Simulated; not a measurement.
# ErH2, PBE: a self-consistent calculation at fixed positions

Program: an electronic-structure code (development build), plane waves with its own PAW datasets. The cell matches entry 9009012 of the Crystallography Open Database, at 1.027 times its volume per atom.

## Input

Lengths are in Å, energies in eV and positions fractional. Keys for the starting density, mixing and convergence are left out.

```yaml
crystal:
  lattice:
    - [0.0, 2.584078, 2.584078]
    - [2.584078, 0.0, 2.584078]
    - [2.584078, 2.584078, 0.0]
  atoms:
    - { symbol: Er, position: [0.0, 0.0, 0.0] }
    - { symbol: H, position: [0.25, 0.25, 0.25] }
    - { symbol: H, position: [0.75, 0.75, 0.75] }
kpoints:
  mp_grid: { grid: [6, 6, 6], shift: [0.0, 0.0, 0.0] }
magnetization:
  spin_polarized: false
scf:
  occupations: { method: fermi_dirac }
  lower_state_search: "off"
hamiltonian:
  pseudopotentials: { kind: paw }
  xc: pbe
basis:
  ecutwfc: 420
```

## Result

- Free energy: -12119.6519 eV per cell, -4039.8840 eV per atom (its zero depends on the PAW datasets)
- Energy extrapolated to zero smearing: -12119.3805 eV per cell
- Valence electrons: 24
- k-points at the start of the run: 16
- Spin: not polarised

Electrons near each atom are the smooth valence density's integral over a sphere (radii in Å: Er 1.40, H 0.66). The spheres may overlap, only waves up to 11 Å⁻¹ are summed, and the values aren't ionic charges.

| Atom | Electrons |
|---|---|
| Er 1 | 20.04 |
| H 2 | 0.70 |
| H 3 | 0.70 |

Long-wave Fourier components of the smooth valence density, as its integral over the cell times exp(-iG·r), in electrons:

| h k l | d, Å | Re | Im |
|---|---|---|---|
| 0 0 1 | 2.984 | 14.5 | 0.00 |
| 0 1 0 | 2.984 | 14.5 | 0.00 |
| 1 0 0 | 2.984 | 14.5 | 0.00 |
| 1 1 1 | 2.984 | 14.5 | 0.00 |
| 0 1 1 | 2.584 | 11.7 | 0.00 |
| 1 0 1 | 2.584 | 11.7 | 0.00 |
| 1 1 0 | 2.584 | 11.7 | 0.00 |
| 0 1 -1 | 1.827 | 10.0 | 0.00 |
| 1 0 -1 | 1.827 | 10.0 | 0.00 |
| 1 1 2 | 1.827 | 10.0 | 0.00 |
| 1 -1 0 | 1.827 | 10.0 | 0.00 |
| 1 2 1 | 1.827 | 10.0 | 0.00 |
| 2 1 1 | 1.827 | 10.0 | 0.00 |
| 0 1 2 | 1.558 | 7.16 | 0.00 |

This state isn't known to be the ground state.
